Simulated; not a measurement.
# Cr2P2, r2SCAN +U: a self-consistent calculation at fixed positions

Program: an electronic-structure code (development build), plane waves with its own PAW datasets. The cell is a known structure type with other elements put in, at an estimated volume. It was generated, and needn't be a real material.

## Input

Lengths are in Å, energies in eV and positions fractional. Keys for the starting density, mixing and convergence are left out.

```yaml
crystal:
  lattice:
    - [4.98541753, 2.49270877, 2.49270877]
    - [2.49270877, 4.98541753, 2.49270877]
    - [2.49270877, 2.49270877, 4.98541753]
  atoms:
    - { symbol: Cr, position: [0.0, 0.0, 0.0], spin: 3.0 }
    - { symbol: Cr, position: [0.5, 0.5, 0.5], spin: 3.0 }
    - { symbol: P, position: [0.25, 0.25, 0.25] }
    - { symbol: P, position: [0.75, 0.75, 0.75] }
kpoints:
  mp_grid: { grid: [6, 6, 6], shift: [0.5, 0.5, 0.5] }
magnetization:
  spin_polarized: true
scf:
  occupations: { method: fermi_dirac }
hamiltonian:
  pseudopotentials: { kind: paw }
  xc: r2scan
  hubbard:
    projectors: all-electron-ortho-atomic
    sites: [{ species: Cr, l: d, u_eff: 2.04 }]
basis:
  ecutwfc: 500
```

## Result

- Free energy: -8283.0059 eV per cell, -2070.7515 eV per atom (its zero depends on the PAW datasets)
- Energy extrapolated to zero smearing: -8282.9859 eV per cell
- Valence electrons: 38
- k-points at the start of the run: 28
- Spin: collinear
- Total spin moment of the cell: about 6.1 μB

Electrons near each atom are the smooth valence density's integral over a sphere (radii in Å: Cr 1.40, P 1.39). The spheres may overlap, only waves up to 11 Å⁻¹ are summed, and the values aren't ionic charges. The spin moments are the program's own, from other spheres that don't overlap.

| Atom | Electrons | Spin moment, μB |
|---|---|---|
| Cr 1 | 13.31 | 3.12 |
| Cr 2 | 13.31 | 3.12 |
| P 3 | 4.78 | -0.31 |
| P 4 | 4.78 | -0.31 |

Long-wave Fourier components of the smooth valence density, as the integral over the cell of the density times exp(-iG·r), in electrons:

| h k l | d, Å | Re | Im |
|---|---|---|---|
| 2 2 2 | 2.878 | 14.9 | 0.00 |
| 0 1 1 | 2.878 | 14.9 | 0.00 |
| 1 0 1 | 2.878 | 14.9 | 0.00 |
| 1 1 0 | 2.878 | 14.9 | 0.00 |
| 1 1 2 | 2.493 | 18.5 | 0.00 |
| 1 2 1 | 2.493 | 18.5 | 0.00 |
| 2 1 1 | 2.493 | 18.5 | 0.00 |
| 3 3 2 | 1.763 | 11.5 | 0.00 |
| 2 3 3 | 1.763 | 11.5 | 0.00 |
| 3 2 3 | 1.763 | 11.5 | 0.00 |
| 1 0 -1 | 1.763 | 11.5 | 0.00 |
| 0 1 -1 | 1.763 | 11.5 | 0.00 |
| 1 -1 0 | 1.763 | 11.5 | 0.00 |
| 3 4 3 | 1.503 | 9.53 | 0.00 |

This state isn't known to be the ground state.
